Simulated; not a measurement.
# H6Cs2Be2, a composed functional: a self-consistent calculation at fixed positions

Program: an electronic-structure code (development build), plane waves with its own PAW datasets. The cell is strained, with displaced atoms. It was generated, and needn't be a real material.

## Input

Lengths are in Å, energies in eV and positions fractional. Keys for the starting density, mixing and convergence are left out.

```yaml
crystal:
  lattice:
    - [5.238822, 0.036193, -0.032153]
    - [0.042151, 6.04911, 0.016322]
    - [-2.534829, 0.003332, 7.594326]
  atoms:
    - { symbol: H, position: [0.897801, 0.225884, 0.615103] }
    - { symbol: H, position: [0.049846, 0.754295, 0.344523] }
    - { symbol: Cs, position: [0.159879, 0.770015, 0.74016] }
    - { symbol: Cs, position: [0.790414, 0.252029, 0.224373] }
    - { symbol: H, position: [0.706357, 0.456778, 0.825356] }
    - { symbol: H, position: [0.301591, 0.977206, 0.165758] }
    - { symbol: H, position: [0.311848, 0.561552, 0.17704] }
    - { symbol: H, position: [0.696332, 0.064997, 0.844109] }
    - { symbol: Be, position: [0.775425, 0.235982, 0.760492] }
    - { symbol: Be, position: [0.270049, 0.772266, 0.245219] }
kpoints:
  mp_grid: { grid: [4, 3, 3], shift: [0.5, 0.0, 0.0] }
magnetization:
  spin_polarized: false
scf:
  occupations: { method: fermi_dirac }
  lower_state_search: "off"
hamiltonian:
  pseudopotentials: { kind: paw }
  xc: { exchange: r2scan, correlation: pbe }
basis:
  ecutwfc: 500
```

## Result

- Free energy: -11655.2927 eV per cell, -1165.5293 eV per atom (its zero depends on the PAW datasets)
- Energy extrapolated to zero smearing: -11655.2927 eV per cell
- Valence electrons: 28
- k-points at the start of the run: 18
- Spin: not polarised

Electrons near each atom are the smooth valence density's integral over a sphere (radii in Å: H 0.66, Cs 1.40, Be 1.31). The spheres may overlap, only waves up to 11 Å⁻¹ are summed, and the values aren't ionic charges.

| Atom | Electrons |
|---|---|
| H 1 | 0.68 |
| H 2 | 0.65 |
| Cs 3 | 6.69 |
| Cs 4 | 6.69 |
| H 5 | 0.67 |
| H 6 | 0.70 |
| H 7 | 0.70 |
| H 8 | 0.72 |
| Be 9 | 2.07 |
| Be 10 | 1.99 |

Long-wave Fourier components of the smooth valence density, as its integral over the cell times exp(-iG·r), in electrons:

| h k l | d, Å | Re | Im |
|---|---|---|---|
| 0 0 1 | 7.579 | 1.62 | -0.17 |
| 0 1 0 | 6.049 | 1.22 | -0.20 |
| 1 0 0 | 4.959 | 5.11 | 1.09 |
| 1 0 -1 | 4.944 | -5.76 | -0.72 |
| 0 1 1 | 4.740 | -6.23 | -0.48 |
| 0 1 -1 | 4.715 | 6.17 | -1.79 |
| 1 1 0 | 3.863 | 12.3 | 0.62 |
| 1 1 -1 | 3.849 | 2.58 | -0.39 |
| 1 -1 0 | 3.807 | -11.2 | -1.84 |
| 1 -1 -1 | 3.807 | -3.37 | -0.39 |
| 0 0 2 | 3.789 | -12.5 | -1.93 |
| 1 0 1 | 3.646 | 0.43 | 1.99 |
| 1 0 -2 | 3.628 | -1.36 | 0.36 |
| 0 1 2 | 3.219 | -1.51 | -0.72 |

This state isn't known to be the ground state.
